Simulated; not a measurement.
# Gd2Se4, r2SCAN +U: a self-consistent calculation at fixed positions

Program: an electronic-structure code (development build), plane waves with its own PAW datasets. The cell is a known structure type with other elements put in, at an estimated volume. It was generated, and needn't be a real material.

## Input

Lengths are in Å, energies in eV and positions fractional. Keys for the starting density, mixing and convergence are left out.

```yaml
crystal:
  lattice:
    - [0.0, 4.138325, 4.138325]
    - [4.138325, 0.0, 4.138325]
    - [4.138325, 4.138325, 0.0]
  atoms:
    - { symbol: Gd, position: [0.0, 0.0, 0.0], spin: 7.0 }
    - { symbol: Gd, position: [0.25, 0.25, 0.25], spin: 7.0 }
    - { symbol: Se, position: [0.625, 0.625, 0.625] }
    - { symbol: Se, position: [0.125, 0.625, 0.625] }
    - { symbol: Se, position: [0.625, 0.625, 0.125] }
    - { symbol: Se, position: [0.625, 0.125, 0.625] }
kpoints:
  mp_grid: { grid: [4, 4, 4], shift: [0.0, 0.0, 0.0] }
magnetization:
  spin_polarized: true
scf:
  occupations: { method: fermi_dirac }
hamiltonian:
  pseudopotentials: { kind: paw }
  xc: r2scan
  hubbard:
    projectors: all-electron-ortho-atomic
    sites:
      - { species: Gd, l: f, u_eff: 4.67 }
      - { species: Se, l: p, u_eff: 0.0 }
    v: [{ species: [Gd, Se], l: [f, p], v: 0.26, r_cut: 4.118 }]
basis:
  ecutwfc: 500
```

## Result

- Free energy: -40606.6390 eV per cell, -6767.7732 eV per atom (its zero depends on the PAW datasets)
- Energy extrapolated to zero smearing: -40606.5762 eV per cell
- Valence electrons: 100
- k-points at the start of the run: 8
- Spin: collinear
- Total spin moment of the cell: about 16.3 μB

Electrons near each atom are the smooth valence density's integral over a sphere (radii in Å: Gd 1.40, Se 1.40). The spheres may overlap, only waves up to 11 Å⁻¹ are summed, and the values aren't ionic charges. The spin moments are the program's own, from other spheres that don't overlap.

| Atom | Electrons | Spin moment, μB |
|---|---|---|
| Gd 1 | 15.59 | 7.75 |
| Gd 2 | 15.59 | 7.75 |
| Se 3 | 14.93 | -0.04 |
| Se 4 | 14.93 | -0.04 |
| Se 5 | 14.93 | -0.04 |
| Se 6 | 14.93 | -0.04 |

Long-wave Fourier components of the smooth valence density, as its integral over the cell times exp(-iG·r), in electrons:

| h k l | d, Å | Re | Im |
|---|---|---|---|
| 0 0 1 | 4.779 | -5.23 | 5.23 |
| 0 1 0 | 4.779 | -5.23 | 5.23 |
| 1 0 0 | 4.779 | -5.23 | 5.23 |
| 1 1 1 | 4.779 | -5.23 | -5.23 |
| 0 1 -1 | 2.926 | 20.1 | 0.00 |
| 1 0 -1 | 2.926 | 20.1 | 0.00 |
| 1 1 2 | 2.926 | 20.1 | 0.00 |
| 1 2 1 | 2.926 | 20.1 | 0.00 |
| 1 -1 0 | 2.926 | 20.1 | 0.00 |
| 2 1 1 | 2.926 | 20.1 | 0.00 |
| 0 1 2 | 2.495 | 22.1 | 22.1 |
| 0 2 1 | 2.495 | 22.1 | 22.1 |
| 1 0 2 | 2.495 | 22.1 | 22.1 |
| 1 1 -1 | 2.495 | 22.1 | -22.1 |

This state isn't known to be the ground state.
